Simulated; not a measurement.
# Ni2F4, HSE06: a self-consistent calculation at fixed positions

Program: an electronic-structure code (development build), plane waves with its own PAW datasets. The cell matches entry 9009077 of the Crystallography Open Database, at 0.973 times its volume per atom.

## Input

Lengths are in Å, energies in eV and positions fractional. Keys for the starting density, mixing and convergence are left out.

```yaml
crystal:
  lattice:
    - [4.60830144, 0.0, 0.0]
    - [0.0, 4.60830144, 0.0]
    - [0.0, 0.0, 3.05555376]
  atoms:
    - { symbol: Ni, position: [0.0, 0.0, 0.0], spin: 2.0 }
    - { symbol: Ni, position: [0.5, 0.5, 0.5], spin: -2.0 }
    - { symbol: F, position: [0.302, 0.302, 0.0] }
    - { symbol: F, position: [0.198, 0.802, 0.5] }
    - { symbol: F, position: [0.698, 0.698, 0.0] }
    - { symbol: F, position: [0.802, 0.198, 0.5] }
kpoints:
  mp_grid: { grid: [4, 4, 6], shift: [0, 0, 0] }
magnetization:
  spin_polarized: true
scf:
  occupations: { method: fermi_dirac }
hamiltonian:
  pseudopotentials: { kind: paw }
  xc: hse06
basis:
  ecutwfc: 420
```

## Result

- Free energy: -14911.1936 eV per cell, -2485.1989 eV per atom (its zero depends on the PAW datasets)
- Energy extrapolated to zero smearing: -14911.1936 eV per cell
- Valence electrons: 64
- k-points at the start of the run: 28
- Spin: collinear
- Total spin moment of the cell: about 0.0 μB

Electrons near each atom are the smooth valence density's integral over a sphere (radii in Å: Ni 1.38, F 0.96). The spheres may overlap, only waves up to 11 Å⁻¹ are summed, and the values aren't ionic charges. The spin moments are the program's own, from other spheres that don't overlap.

| Atom | Electrons | Spin moment, μB |
|---|---|---|
| Ni 1 | 17.66 | 1.75 |
| Ni 2 | 17.66 | -1.75 |
| F 3 | 6.79 | -0.03 |
| F 4 | 6.79 | 0.03 |
| F 5 | 6.79 | -0.03 |
| F 6 | 6.79 | 0.03 |

Long-wave Fourier components of the smooth valence density, as its integral over the cell times exp(-iG·r), in electrons:

| h k l | d, Å | Re | Im |
|---|---|---|---|
| 1 1 0 | 3.259 | 30.0 | 0.00 |
| 1 -1 0 | 3.259 | 30.0 | 0.00 |
| 0 1 1 | 2.547 | 18.3 | 0.00 |
| 0 1 -1 | 2.547 | 18.3 | 0.00 |
| 1 0 1 | 2.547 | 18.3 | 0.00 |
| 1 0 -1 | 2.547 | 18.3 | 0.00 |
| 0 2 0 | 2.304 | 8.74 | 0.00 |
| 2 0 0 | 2.304 | 8.74 | 0.00 |
| 1 1 1 | 2.229 | -16.0 | 0.00 |
| 1 1 -1 | 2.229 | -16.0 | 0.00 |
| 1 -1 1 | 2.229 | 16.0 | 0.00 |
| 1 -1 -1 | 2.229 | 16.0 | 0.00 |
| 1 2 0 | 2.061 | 9.54 | 0.00 |
| 1 -2 0 | 2.061 | -9.54 | 0.00 |

This state isn't known to be the ground state.
